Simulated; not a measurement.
# Te2Zr6Ni, r2SCAN: a self-consistent calculation at fixed positions

Program: an electronic-structure code (development build), plane waves with its own PAW datasets. The cell is a known structure type with other elements put in, at an estimated volume. It was generated, and needn't be a real material.

## Input

Lengths are in Å, energies in eV and positions fractional. Keys for the starting density, mixing and convergence are left out.

```yaml
crystal:
  lattice:
    - [7.793368, 0.0, 0.0]
    - [-3.896684, 6.749259, 0.0]
    - [0.0, 0.0, 3.645786]
  atoms:
    - { symbol: Te, position: [0.3333, 0.6667, 0.5] }
    - { symbol: Te, position: [0.6667, 0.3333, 0.5] }
    - { symbol: Zr, position: [0.5961, 0.0, 0.0] }
    - { symbol: Zr, position: [0.4039, 0.4039, 0.0] }
    - { symbol: Zr, position: [0.0, 0.5961, 0.0] }
    - { symbol: Zr, position: [0.2428, 0.0, 0.5] }
    - { symbol: Zr, position: [0.7572, 0.7572, 0.5] }
    - { symbol: Zr, position: [0.0, 0.2428, 0.5] }
    - { symbol: Ni, position: [0.0, 0.0, 0.0] }
kpoints:
  mp_grid: { grid: [3, 3, 5], shift: [0.0, 0.0, 0.5] }
magnetization:
  spin_polarized: false
scf:
  occupations: { method: fermi_dirac }
  lower_state_search: "off"
hamiltonian:
  pseudopotentials: { kind: paw }
  xc: r2scan
basis:
  ecutwfc: 500
```

## Result

- Free energy: -45011.0439 eV per cell, -5001.2271 eV per atom (its zero depends on the PAW datasets)
- Energy extrapolated to zero smearing: -45010.9434 eV per cell
- Valence electrons: 122
- k-points at the start of the run: 12
- Spin: not polarised

Electrons near each atom are the smooth valence density's integral over a sphere (radii in Å: Te 1.40, Zr 1.40, Ni 1.38). The spheres may overlap, only waves up to 11 Å⁻¹ are summed, and the values aren't ionic charges.

| Atom | Electrons |
|---|---|
| Te 1 | 14.39 |
| Te 2 | 14.39 |
| Zr 3 | 10.00 |
| Zr 4 | 10.00 |
| Zr 5 | 10.00 |
| Zr 6 | 10.05 |
| Zr 7 | 10.04 |
| Zr 8 | 10.05 |
| Ni 9 | 17.93 |

Long-wave Fourier components of the smooth valence density, as its integral over the cell times exp(-iG·r), in electrons:

| h k l | d, Å | Re | Im |
|---|---|---|---|
| 1 0 0 | 6.749 | 7.49 | 0.00 |
| 0 1 0 | 6.749 | 7.49 | 0.00 |
| 1 -1 0 | 6.749 | 7.48 | 0.00 |
| 1 1 0 | 3.897 | 21.0 | 1.25 |
| 2 -1 0 | 3.897 | 21.0 | -1.25 |
| 1 -2 0 | 3.897 | 21.0 | 1.25 |
| 0 0 1 | 3.646 | -6.81 | 0.00 |
| 2 0 0 | 3.375 | 8.83 | 0.00 |
| 0 2 0 | 3.375 | 8.83 | 0.00 |
| 2 -2 0 | 3.375 | 8.85 | 0.00 |
| 0 1 1 | 3.208 | 12.9 | 0.00 |
| 0 1 -1 | 3.208 | 12.9 | 0.00 |
| 1 0 1 | 3.208 | 12.9 | 0.00 |
| 1 0 -1 | 3.208 | 12.9 | 0.00 |

This state isn't known to be the ground state.
